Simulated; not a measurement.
# HfAg2Sn2, a composed functional: a self-consistent calculation at fixed positions

Program: an electronic-structure code (development build), plane waves with its own PAW datasets. The cell is a known structure type with other elements put in, at an estimated volume, with no exact symmetry. It was generated, and needn't be a real material.

## Input

Lengths are in Å, energies in eV and positions fractional. Keys for the starting density, mixing and convergence are left out.

```yaml
crystal:
  lattice:
    - [0.0258379, 4.4932538, 0.02517296]
    - [4.87790238, 0.0258379, 0.12054431]
    - [2.30964903, 2.22984642, -5.02768306]
  atoms:
    - { symbol: Hf, position: [0.9845, 0.983123, 0.008818] }
    - { symbol: Ag, position: [0.76958, 0.251399, 0.501896] }
    - { symbol: Ag, position: [0.257807, 0.764411, 0.491811] }
    - { symbol: Sn, position: [0.391768, 0.367381, 0.236567] }
    - { symbol: Sn, position: [0.617333, 0.610676, 0.758097] }
kpoints:
  mp_grid: { grid: [4, 4, 4], shift: [0.0, 0.5, 0.0] }
magnetization:
  spin_polarized: false
scf:
  occupations: { method: fermi_dirac, width: 0.0133 }
  lower_state_search: "off"
hamiltonian:
  pseudopotentials: { kind: paw }
  xc:
    exchange: { pbe: { weight: 1.0, kappa: 0.837, mu: 0.1775 } }
    correlation: lyp
basis:
  ecutwfc: 420
```

## Result

- Free energy: -42727.8140 eV per cell, -8545.5628 eV per atom (its zero depends on the PAW datasets)
- Energy extrapolated to zero smearing: -42727.8128 eV per cell
- Valence electrons: 92
- k-points at the start of the run: 32
- Spin: not polarised

Electrons near each atom are the smooth valence density's integral over a sphere (radii in Å: Hf 1.40, Ag 1.40, Sn 1.40). The spheres may overlap, only waves up to 11 Å⁻¹ are summed, and the values aren't ionic charges.

| Atom | Electrons |
|---|---|
| Hf 1 | 23.61 |
| Ag 2 | 18.24 |
| Ag 3 | 18.24 |
| Sn 4 | 12.57 |
| Sn 5 | 12.57 |

Long-wave Fourier components of the smooth valence density, as its integral over the cell times exp(-iG·r), in electrons:

| h k l | d, Å | Re | Im |
|---|---|---|---|
| 0 0 1 | 5.095 | -9.03 | -1.84 |
| 0 1 0 | 4.488 | 6.90 | 1.12 |
| 0 1 1 | 4.309 | 5.06 | -0.26 |
| 1 0 0 | 4.128 | 5.92 | 2.35 |
| 1 0 1 | 4.094 | 4.01 | 1.17 |
| 1 1 1 | 3.321 | 8.99 | 6.88 |
| 1 -1 0 | 3.286 | 8.93 | -0.88 |
| 0 1 -1 | 2.858 | 24.8 | 3.34 |
| 1 1 0 | 2.840 | 41.8 | 0.15 |
| 1 -1 1 | 2.796 | 40.4 | -1.46 |
| 1 1 2 | 2.728 | 39.9 | -0.72 |
| 1 -1 -1 | 2.728 | 41.3 | -0.76 |
| 1 0 -1 | 2.724 | 24.7 | 2.08 |
| 0 1 2 | 2.720 | 24.7 | 0.86 |

This state isn't known to be the ground state.
